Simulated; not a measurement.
# F3CrRb, r2SCAN: a self-consistent calculation at fixed positions

Program: an electronic-structure code (development build), plane waves with its own PAW datasets. The cell is a known structure type with other elements put in, at an estimated volume. It was generated, and needn't be a real material.

## Input

Lengths are in Å, energies in eV and positions fractional. Keys for the starting density, mixing and convergence are left out.

```yaml
crystal:
  lattice:
    - [4.290706, 0.0, 0.0]
    - [0.0, 4.290706, 0.0]
    - [0.0, 0.0, 4.290706]
  atoms:
    - { symbol: F, position: [0.5, 0.0, 0.0] }
    - { symbol: F, position: [0.0, 0.5, 0.0] }
    - { symbol: F, position: [0.0, 0.0, 0.5] }
    - { symbol: Cr, position: [0.5, 0.5, 0.5] }
    - { symbol: Rb, position: [0.0, 0.0, 0.0] }
kpoints:
  mp_grid: { grid: [4, 4, 4], shift: [0.0, 0.0, 0.0] }
magnetization:
  spin_polarized: false
scf:
  occupations: { method: fermi_dirac }
  lower_state_search: "off"
hamiltonian:
  pseudopotentials: { kind: paw }
  xc: r2scan
basis:
  ecutwfc: 500
```

## Result

- Free energy: -9080.6133 eV per cell, -1816.1227 eV per atom (its zero depends on the PAW datasets)
- Energy extrapolated to zero smearing: -9080.5054 eV per cell
- Valence electrons: 44
- k-points at the start of the run: 10
- Spin: not polarised

Electrons near each atom are the smooth valence density's integral over a sphere (radii in Å: F 0.96, Cr 1.40, Rb 1.40). The spheres may overlap, only waves up to 11 Å⁻¹ are summed, and the values aren't ionic charges.

| Atom | Electrons |
|---|---|
| F 1 | 6.73 |
| F 2 | 6.73 |
| F 3 | 6.73 |
| Cr 4 | 12.27 |
| Rb 5 | 8.19 |

Long-wave Fourier components of the smooth valence density, as the integral over the cell of the density times exp(-iG·r), in electrons:

| h k l | d, Å | Re | Im |
|---|---|---|---|
| 0 0 1 | 4.291 | 1.49 | 0.00 |
| 0 1 0 | 4.291 | 1.49 | 0.00 |
| 1 0 0 | 4.291 | 1.49 | 0.00 |
| 0 1 1 | 3.034 | 8.10 | 0.00 |
| 0 1 -1 | 3.034 | 8.10 | 0.00 |
| 1 0 1 | 3.034 | 8.10 | 0.00 |
| 1 0 -1 | 3.034 | 8.10 | 0.00 |
| 1 1 0 | 3.034 | 8.10 | 0.00 |
| 1 -1 0 | 3.034 | 8.10 | 0.00 |
| 1 1 1 | 2.477 | -19.7 | 0.00 |
| 1 1 -1 | 2.477 | -19.7 | 0.00 |
| 1 -1 1 | 2.477 | -19.7 | 0.00 |
| 1 -1 -1 | 2.477 | -19.7 | 0.00 |
| 0 0 2 | 2.145 | 22.7 | 0.00 |

A later search on this cell and these settings reached a state 1.0 meV per atom lower, so the state above isn't the ground state. Spin polarisation was switched off, and a magnetic state may lie much lower.
